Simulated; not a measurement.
# ThPd2Ge2, PBE: a self-consistent calculation at fixed positions

Program: an electronic-structure code (development build), plane waves with its own PAW datasets. The cell matches entry 1539345 of the Crystallography Open Database, at 1.025 times its volume per atom.

## Input

Lengths are in Å, energies in eV and positions fractional. Keys for the starting density, mixing and convergence are left out.

```yaml
crystal:
  lattice:
    - [0.0, 4.330208, 0.0]
    - [4.330208, 0.0, 0.0]
    - [2.165104, 2.165104, -5.093413]
  atoms:
    - { symbol: Th, position: [0.0, 0.0, 0.0] }
    - { symbol: Pd, position: [0.75, 0.25, 0.5] }
    - { symbol: Pd, position: [0.25, 0.75, 0.5] }
    - { symbol: Ge, position: [0.375, 0.375, 0.25] }
    - { symbol: Ge, position: [0.625, 0.625, 0.75] }
kpoints:
  mp_grid: { grid: [5, 5, 4], shift: [0.0, 0.0, 0.5] }
magnetization:
  spin_polarized: false
scf:
  occupations: { method: fermi_dirac }
  lower_state_search: "off"
hamiltonian:
  pseudopotentials: { kind: paw }
  xc: pbe
basis:
  ecutwfc: 420
```

## Result

- Free energy: -35773.3559 eV per cell, -7154.6712 eV per atom (its zero depends on the PAW datasets)
- Energy extrapolated to zero smearing: -35773.3117 eV per cell
- Valence electrons: 76
- k-points at the start of the run: 30
- Spin: not polarised

Electrons near each atom are the smooth valence density's integral over a sphere (radii in Å: Th 1.40, Pd 1.40, Ge 1.40). The spheres may overlap, only waves up to 11 Å⁻¹ are summed, and the values aren't ionic charges.

| Atom | Electrons |
|---|---|
| Th 1 | 8.43 |
| Pd 2 | 17.51 |
| Pd 3 | 17.51 |
| Ge 4 | 13.23 |
| Ge 5 | 13.23 |

Long-wave Fourier components of the smooth valence density, as its integral over the cell times exp(-iG·r), in electrons:

| h k l | d, Å | Re | Im |
|---|---|---|---|
| 0 0 1 | 5.093 | -22.9 | 0.00 |
| 0 1 0 | 3.985 | -9.72 | 0.00 |
| 0 1 1 | 3.985 | -9.72 | 0.00 |
| 1 0 0 | 3.985 | -9.72 | 0.00 |
| 1 0 1 | 3.985 | -9.72 | 0.00 |
| 1 1 1 | 3.062 | -0.29 | 0.00 |
| 1 -1 0 | 3.062 | -0.30 | 0.00 |
| 0 1 2 | 2.672 | 15.6 | 0.00 |
| 0 1 -1 | 2.672 | 15.6 | 0.00 |
| 1 0 2 | 2.672 | 15.6 | 0.00 |
| 1 0 -1 | 2.672 | 15.6 | 0.00 |
| 1 1 0 | 2.624 | 23.4 | 0.00 |
| 1 1 2 | 2.624 | 23.4 | 0.00 |
| 1 -1 1 | 2.624 | 23.4 | 0.00 |

This state isn't known to be the ground state.
